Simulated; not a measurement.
# ISb, PBE: a self-consistent calculation at fixed positions

Program: an electronic-structure code (development build), plane waves with its own PAW datasets. The cell is a known structure type with other elements put in, at an estimated volume. It was generated, and needn't be a real material.

## Input

Lengths are in Å, energies in eV and positions fractional. Keys for the starting density, mixing and convergence are left out.

```yaml
crystal:
  lattice:
    - [3.837887, 0.0, 0.0]
    - [0.0, 3.837887, 0.0]
    - [0.0, 0.0, 3.837887]
  atoms:
    - { symbol: I, position: [0.5, 0.5, 0.5] }
    - { symbol: Sb, position: [0.0, 0.0, 0.0] }
kpoints:
  mp_grid: { grid: [5, 5, 5], shift: [0.0, 0.0, 0.0] }
magnetization:
  spin_polarized: false
scf:
  occupations: { method: methfessel_paxton, width: 0.2299 }
  lower_state_search: "off"
hamiltonian:
  pseudopotentials: { kind: paw }
  xc: pbe
basis:
  ecutwfc: 420
```

## Result

- Free energy: -13996.5589 eV per cell, -6998.2794 eV per atom (its zero depends on the PAW datasets)
- Energy extrapolated to zero smearing: -13996.5570 eV per cell
- Valence electrons: 32
- k-points at the start of the run: 10
- Spin: not polarised

Electrons near each atom are the smooth valence density's integral over a sphere (radii in Å: I 1.40, Sb 1.40). The spheres may overlap, only waves up to 11 Å⁻¹ are summed, and the values aren't ionic charges.

| Atom | Electrons |
|---|---|
| I 1 | 15.01 |
| Sb 2 | 12.88 |

Long-wave Fourier components of the smooth valence density, as its integral over the cell times exp(-iG·r), in electrons:

| h k l | d, Å | Re | Im |
|---|---|---|---|
| 0 0 1 | 3.838 | -1.57 | 0.00 |
| 0 1 0 | 3.838 | -1.57 | 0.00 |
| 1 0 0 | 3.838 | -1.57 | 0.00 |
| 0 1 1 | 2.714 | 17.2 | 0.00 |
| 0 1 -1 | 2.714 | 17.2 | 0.00 |
| 1 0 1 | 2.714 | 17.2 | 0.00 |
| 1 0 -1 | 2.714 | 17.2 | 0.00 |
| 1 1 0 | 2.714 | 17.2 | 0.00 |
| 1 -1 0 | 2.714 | 17.2 | 0.00 |
| 1 1 1 | 2.216 | -0.78 | 0.00 |
| 1 1 -1 | 2.216 | -0.78 | 0.00 |
| 1 -1 1 | 2.216 | -0.78 | 0.00 |
| 1 -1 -1 | 2.216 | -0.78 | 0.00 |
| 0 0 2 | 1.919 | 11.7 | 0.00 |

This state isn't known to be the ground state.
